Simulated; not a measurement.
# TlSe2Sb, PBEsol: a self-consistent calculation at fixed positions

Program: an electronic-structure code (development build), plane waves with its own PAW datasets. The cell is a known structure type with other elements put in, at an estimated volume. It was generated, and needn't be a real material.

## Input

Lengths are in Å, energies in eV and positions fractional. Keys for the starting density, mixing and convergence are left out.

```yaml
crystal:
  lattice:
    - [3.860425, 0.0, 0.0]
    - [-1.930212, 3.343228, 0.0]
    - [-1.930212, 1.114406, 7.972541]
  atoms:
    - { symbol: Tl, position: [0.1667, 0.8333, 0.5001] }
    - { symbol: Se, position: [0.39, 0.61, 0.17] }
    - { symbol: Sb, position: [0.0, 0.0, 0.0] }
    - { symbol: Se, position: [0.61, 0.39, 0.83] }
kpoints:
  mp_grid: { grid: [5, 5, 3], shift: [0.5, 0.5, 0.5] }
magnetization:
  spin_polarized: false
scf:
  occupations: { method: fermi_dirac }
  lower_state_search: "off"
hamiltonian:
  pseudopotentials: { kind: paw }
  xc: pbesol
basis:
  ecutwfc: 420
```

## Result

- Free energy: -28552.1314 eV per cell, -7138.0329 eV per atom (its zero depends on the PAW datasets)
- Energy extrapolated to zero smearing: -28552.1110 eV per cell
- Valence electrons: 60
- k-points at the start of the run: 24
- Spin: not polarised

Electrons near each atom are the smooth valence density's integral over a sphere (radii in Å: Tl 1.40, Se 1.40, Sb 1.40). The spheres may overlap, only waves up to 11 Å⁻¹ are summed, and the values aren't ionic charges.

| Atom | Electrons |
|---|---|
| Tl 1 | 11.11 |
| Se 2 | 15.16 |
| Sb 3 | 13.32 |
| Se 4 | 15.16 |

Long-wave Fourier components of the smooth valence density, as its integral over the cell times exp(-iG·r), in electrons:

| h k l | d, Å | Re | Im |
|---|---|---|---|
| 0 0 1 | 7.973 | 16.4 | 0.01 |
| 0 0 2 | 3.986 | 5.87 | -0.02 |
| 0 1 0 | 3.311 | -4.53 | 6.59 |
| 1 0 0 | 3.311 | -4.53 | -6.59 |
| 1 -1 -1 | 3.311 | -4.54 | 6.58 |
| 1 0 -1 | 3.220 | 9.88 | 6.42 |
| 1 -1 0 | 3.220 | 9.88 | -6.41 |
| 0 1 1 | 3.220 | 9.88 | -6.42 |
| 0 1 -1 | 2.918 | -14.6 | -5.81 |
| 1 0 1 | 2.918 | -14.6 | 5.81 |
| 1 -1 -2 | 2.918 | -14.6 | -5.80 |
| 0 1 2 | 2.740 | 30.8 | 5.40 |
| 1 0 -2 | 2.740 | 30.8 | -5.40 |
| 1 -1 1 | 2.740 | 30.8 | 5.39 |

This state isn't known to be the ground state.
